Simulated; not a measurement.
# YV2O8K3, r2SCAN: a self-consistent calculation at fixed positions

Program: an electronic-structure code (development build), plane waves with its own PAW datasets. The cell is strained, with displaced atoms. It was generated, and needn't be a real material.

## Input

Lengths are in Å, energies in eV and positions fractional. Keys for the starting density, mixing and convergence are left out.

```yaml
crystal:
  lattice:
    - [5.70628505, 0.07729371, -0.05281672]
    - [-2.78620417, 5.0656107, -0.03303109]
    - [-0.06842791, -0.0889213, 7.63250993]
  atoms:
    - { symbol: "Y", position: [0.9955809, 0.99991341, 0.49958917] }
    - { symbol: V, position: [0.66707738, 0.33394608, 0.75499095] }
    - { symbol: V, position: [0.32689613, 0.66215796, 0.24802578] }
    - { symbol: O, position: [0.66468526, 0.32858094, 0.96131716] }
    - { symbol: O, position: [0.34029261, 0.66913921, 0.03955287] }
    - { symbol: O, position: [0.34652315, 0.18058919, 0.67143574] }
    - { symbol: O, position: [0.82519684, 0.17805697, 0.67463101] }
    - { symbol: O, position: [0.82458455, 0.65389857, 0.67140414] }
    - { symbol: O, position: [0.18637193, 0.35259432, 0.33114626] }
    - { symbol: O, position: [0.17546776, 0.81804209, 0.32335836] }
    - { symbol: O, position: [0.65546454, 0.82130714, 0.32470335] }
    - { symbol: K, position: [0.66457054, 0.3328797, 0.29308377] }
    - { symbol: K, position: [0.32941393, 0.66545925, 0.70497817] }
    - { symbol: K, position: [0.9991302, 0.98936625, 0.00066263] }
kpoints:
  mp_grid: { grid: [4, 4, 3], shift: [0.5, 0.0, 0.5] }
magnetization:
  spin_polarized: false
scf:
  occupations: { method: fermi_dirac }
  lower_state_search: "off"
hamiltonian:
  pseudopotentials: { kind: paw }
  xc: r2scan
basis:
  ecutwfc: 500
```

## Result

- Free energy: -18887.6012 eV per cell, -1349.1144 eV per atom (its zero depends on the PAW datasets)
- Energy extrapolated to zero smearing: -18887.6012 eV per cell
- Valence electrons: 112
- k-points at the start of the run: 24
- Spin: not polarised

Electrons near each atom are the smooth valence density's integral over a sphere (radii in Å: Y 1.40, V 1.40, O 0.95, K 1.40). The spheres may overlap, only waves up to 11 Å⁻¹ are summed, and the values aren't ionic charges.

| Atom | Electrons |
|---|---|
| Y 1 | 9.15 |
| V 2 | 15.38 |
| V 3 | 15.58 |
| O 4 | 5.83 |
| O 5 | 5.81 |
| O 6 | 5.79 |
| O 7 | 5.83 |
| O 8 | 5.75 |
| O 9 | 5.79 |
| O 10 | 5.87 |
| O 11 | 5.79 |
| K 12 | 7.87 |
| K 13 | 7.87 |
| K 14 | 7.79 |

Long-wave Fourier components of the smooth valence density, as its integral over the cell times exp(-iG·r), in electrons:

| h k l | d, Å | Re | Im |
|---|---|---|---|
| 0 0 1 | 7.630 | -10.3 | -0.17 |
| 0 1 0 | 5.102 | -5.35 | 0.46 |
| 1 0 0 | 5.036 | -4.59 | -0.10 |
| 1 -1 0 | 4.924 | -4.00 | -0.20 |
| 0 1 -1 | 4.287 | -23.4 | 0.03 |
| 1 0 -1 | 4.256 | 11.8 | 0.12 |
| 0 1 1 | 4.197 | 12.8 | 0.61 |
| 1 0 1 | 4.152 | -23.9 | 0.54 |
| 1 -1 -1 | 4.145 | -23.6 | -0.58 |
| 1 -1 1 | 4.129 | 11.0 | -0.79 |
| 0 0 2 | 3.815 | -24.9 | 0.02 |
| 0 1 -2 | 3.089 | 16.0 | 0.38 |
| 1 0 -2 | 3.081 | 18.6 | 0.59 |
| 0 1 2 | 3.022 | 19.4 | -0.30 |

This state isn't known to be the ground state.
